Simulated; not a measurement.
# B4Na4Cs4, r2SCAN: a self-consistent calculation at fixed positions

Program: an electronic-structure code (development build), plane waves with its own PAW datasets. The cell is a known structure type with other elements put in, at an estimated volume. It was generated, and needn't be a real material.

## Input

Lengths are in Å, energies in eV and positions fractional. Keys for the starting density, mixing and convergence are left out.

```yaml
crystal:
  lattice:
    - [7.747057, 0.0, 0.0]
    - [0.0, 4.628249, 0.0]
    - [0.0, 0.0, 8.312016]
  atoms:
    - { symbol: B, position: [0.2214, 0.25, 0.3956] }
    - { symbol: B, position: [0.2786, 0.75, 0.8956] }
    - { symbol: B, position: [0.7214, 0.25, 0.1044] }
    - { symbol: B, position: [0.7786, 0.75, 0.6044] }
    - { symbol: Na, position: [0.353, 0.25, 0.0757] }
    - { symbol: Na, position: [0.147, 0.75, 0.5757] }
    - { symbol: Na, position: [0.853, 0.25, 0.4243] }
    - { symbol: Na, position: [0.647, 0.75, 0.9243] }
    - { symbol: Cs, position: [0.4867, 0.25, 0.6847] }
    - { symbol: Cs, position: [0.0133, 0.75, 0.1847] }
    - { symbol: Cs, position: [0.9867, 0.25, 0.8153] }
    - { symbol: Cs, position: [0.5133, 0.75, 0.3153] }
kpoints:
  mp_grid: { grid: [3, 4, 2], shift: [0.0, 0.5, 0.5] }
magnetization:
  spin_polarized: false
scf:
  occupations: { method: methfessel_paxton, width: 0.2464 }
  lower_state_search: "off"
hamiltonian:
  pseudopotentials: { kind: paw }
  xc: r2scan
basis:
  ecutwfc: 500
```

## Result

- Free energy: -29308.8376 eV per cell, -2442.4031 eV per atom (its zero depends on the PAW datasets)
- Energy extrapolated to zero smearing: -29308.8338 eV per cell
- Valence electrons: 84
- k-points at the start of the run: 4
- Spin: not polarised

Electrons near each atom are the smooth valence density's integral over a sphere (radii in Å: B 1.15, Na 1.40, Cs 1.40). The spheres may overlap, only waves up to 11 Å⁻¹ are summed, and the values aren't ionic charges.

| Atom | Electrons |
|---|---|
| B 1 | 2.20 |
| B 2 | 2.20 |
| B 3 | 2.20 |
| B 4 | 2.20 |
| Na 5 | 8.37 |
| Na 6 | 8.37 |
| Na 7 | 8.37 |
| Na 8 | 8.37 |
| Cs 9 | 6.73 |
| Cs 10 | 6.73 |
| Cs 11 | 6.73 |
| Cs 12 | 6.73 |

Long-wave Fourier components of the smooth valence density, as its integral over the cell times exp(-iG·r), in electrons:

| h k l | d, Å | Re | Im |
|---|---|---|---|
| 1 0 1 | 5.667 | -8.64 | 0.00 |
| 1 0 -1 | 5.667 | -8.64 | 0.00 |
| 0 0 2 | 4.156 | 6.13 | 0.00 |
| 0 1 1 | 4.044 | -1.15 | 0.00 |
| 0 1 -1 | 4.044 | 1.15 | 0.00 |
| 2 0 0 | 3.873 | 2.47 | 0.00 |
| 1 0 2 | 3.662 | -12.8 | 0.00 |
| 1 0 -2 | 3.662 | 12.8 | 0.00 |
| 1 1 1 | 3.585 | -14.2 | 0.00 |
| 1 1 -1 | 3.585 | -14.2 | 0.00 |
| 1 -1 1 | 3.585 | 14.2 | 0.00 |
| 1 -1 -1 | 3.585 | 14.2 | 0.00 |
| 2 0 1 | 3.511 | 8.77 | 0.00 |
| 2 0 -1 | 3.511 | -8.77 | 0.00 |

This state isn't known to be the ground state.
